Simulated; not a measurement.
# Hg2V2O8, r2SCAN: a self-consistent calculation at fixed positions

Program: an electronic-structure code (development build), plane waves with its own PAW datasets. The cell is a known structure type with other elements put in, at an estimated volume. It was generated, and needn't be a real material.

## Input

Lengths are in Å, energies in eV and positions fractional. Keys for the starting density, mixing and convergence are left out.

```yaml
crystal:
  lattice:
    - [-0.034497, 5.016767, 0.0]
    - [2.555531, 2.508383, 5.775654]
    - [2.555531, 2.508383, -5.775654]
  atoms:
    - { symbol: Hg, position: [0.25, 0.6363, 0.3637] }
    - { symbol: Hg, position: [0.75, 0.3637, 0.6363] }
    - { symbol: V, position: [0.25, 0.139, 0.861] }
    - { symbol: V, position: [0.75, 0.861, 0.139] }
    - { symbol: O, position: [0.3584, 0.3617, 0.9411] }
    - { symbol: O, position: [0.1416, 0.0589, 0.6383] }
    - { symbol: O, position: [0.6416, 0.6383, 0.0589] }
    - { symbol: O, position: [0.8584, 0.9411, 0.3617] }
    - { symbol: O, position: [0.1179, 0.7108, 0.8146] }
    - { symbol: O, position: [0.3821, 0.1854, 0.2892] }
    - { symbol: O, position: [0.8821, 0.2892, 0.1854] }
    - { symbol: O, position: [0.6179, 0.8146, 0.7108] }
kpoints:
  mp_grid: { grid: [5, 4, 4], shift: [0.5, 0.0, 0.0] }
magnetization:
  spin_polarized: false
scf:
  occupations: { method: fermi_dirac }
  lower_state_search: "off"
hamiltonian:
  pseudopotentials: { kind: paw }
  xc: r2scan
total_charge: 1
basis:
  ecutwfc: 500
```

## Result

- Free energy: -38041.2830 eV per cell, -3170.1069 eV per atom (its zero depends on the PAW datasets)
- Energy extrapolated to zero smearing: -38041.1083 eV per cell
- Valence electrons: 113
- k-points at the start of the run: 27
- Spin: not polarised

Electrons near each atom are the smooth valence density's integral over a sphere (radii in Å: Hg 1.40, V 1.40, O 0.95). The spheres may overlap, only waves up to 11 Å⁻¹ are summed, and the values aren't ionic charges.

| Atom | Electrons |
|---|---|
| Hg 1 | 18.26 |
| Hg 2 | 18.26 |
| V 3 | 14.58 |
| V 4 | 14.58 |
| O 5 | 5.65 |
| O 6 | 5.65 |
| O 7 | 5.65 |
| O 8 | 5.65 |
| O 9 | 5.56 |
| O 10 | 5.56 |
| O 11 | 5.56 |
| O 12 | 5.56 |

Long-wave Fourier components of the smooth valence density, as its integral over the cell times exp(-iG·r), in electrons:

| h k l | d, Å | Re | Im |
|---|---|---|---|
| 0 1 -1 | 5.776 | -10.5 | 0.00 |
| 0 0 1 | 4.700 | -3.09 | 0.00 |
| 0 1 0 | 4.700 | -3.09 | 0.00 |
| 1 0 1 | 4.601 | -5.04 | 0.00 |
| 1 1 0 | 4.601 | 5.04 | 0.00 |
| 0 1 -2 | 3.083 | 0.64 | 0.00 |
| 0 2 -1 | 3.083 | 0.64 | 0.00 |
| 1 1 -1 | 3.058 | -40.5 | 0.00 |
| 1 -1 1 | 3.058 | 40.5 | 0.00 |
| 1 2 -1 | 3.054 | -5.51 | 0.00 |
| 1 -1 2 | 3.054 | 5.51 | 0.00 |
| 1 0 2 | 3.043 | 42.2 | 0.00 |
| 1 2 0 | 3.043 | -42.2 | 0.00 |
| 0 2 -2 | 2.888 | -24.2 | 0.00 |

This state isn't known to be the ground state.
